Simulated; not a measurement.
# I2, B3LYP: a self-consistent calculation at fixed positions

Program: an electronic-structure code (development build), plane waves with its own PAW datasets. The system is an isolated atom, molecule or cluster in a periodic box.

## Input

Lengths are in Å, energies in eV and positions fractional. Keys for the starting density, mixing and convergence are left out.

```yaml
crystal:
  lattice:
    - [13.137488, 0.0, 0.0]
    - [0.0, 13.137488, 0.0]
    - [0.0, 0.0, 13.137488]
  atoms:
    - { symbol: I, position: [0.5, 0.5, 0.405792957], spin: 1.0 }
    - { symbol: I, position: [0.5, 0.5, 0.594207043], spin: 1.0 }
kpoints:
  mp_grid: { grid: [1, 1, 1], shift: [0, 0, 0] }
magnetization:
  spin_polarized: true
scf:
  occupations: { method: fermi_dirac }
hamiltonian:
  pseudopotentials: { kind: paw }
  xc: b3lyp
basis:
  ecutwfc: 420
```

## Result

- Free energy: -15056.3431 eV per cell, -7528.1716 eV per atom (its zero depends on the PAW datasets)
- Valence electrons: 34
- k-points at the start of the run: 1
- Spin: collinear, with every site's spin moment under 0.01 μB

Electrons near each atom are the smooth valence density's integral over a sphere (radii in Å: I 1.40). The spheres may overlap, only waves up to 11 Å⁻¹ are summed, and the values aren't ionic charges.

| Atom | Electrons |
|---|---|
| I 1 | 15.14 |
| I 2 | 15.14 |

Long-wave Fourier components of the smooth valence density, as its integral over the cell times exp(-iG·r), in electrons:

| h k l | d, Å | Re | Im |
|---|---|---|---|
| 0 0 1 | 13.137 | -27.4 | 0.00 |
| 0 1 0 | 13.137 | -32.9 | 0.00 |
| 1 0 0 | 13.137 | -32.9 | 0.00 |
| 0 1 1 | 9.290 | 26.5 | 0.00 |
| 0 1 -1 | 9.290 | 26.5 | 0.00 |
| 1 0 1 | 9.290 | 26.5 | 0.00 |
| 1 0 -1 | 9.290 | 26.5 | 0.00 |
| 1 1 0 | 9.290 | 31.8 | 0.00 |
| 1 -1 0 | 9.290 | 31.8 | 0.00 |
| 1 1 1 | 7.585 | -25.6 | 0.00 |
| 1 1 -1 | 7.585 | -25.6 | 0.00 |
| 1 -1 1 | 7.585 | -25.6 | 0.00 |
| 1 -1 -1 | 7.585 | -25.6 | 0.00 |
| 0 0 2 | 6.569 | 11.4 | 0.00 |

This state isn't known to be the ground state.
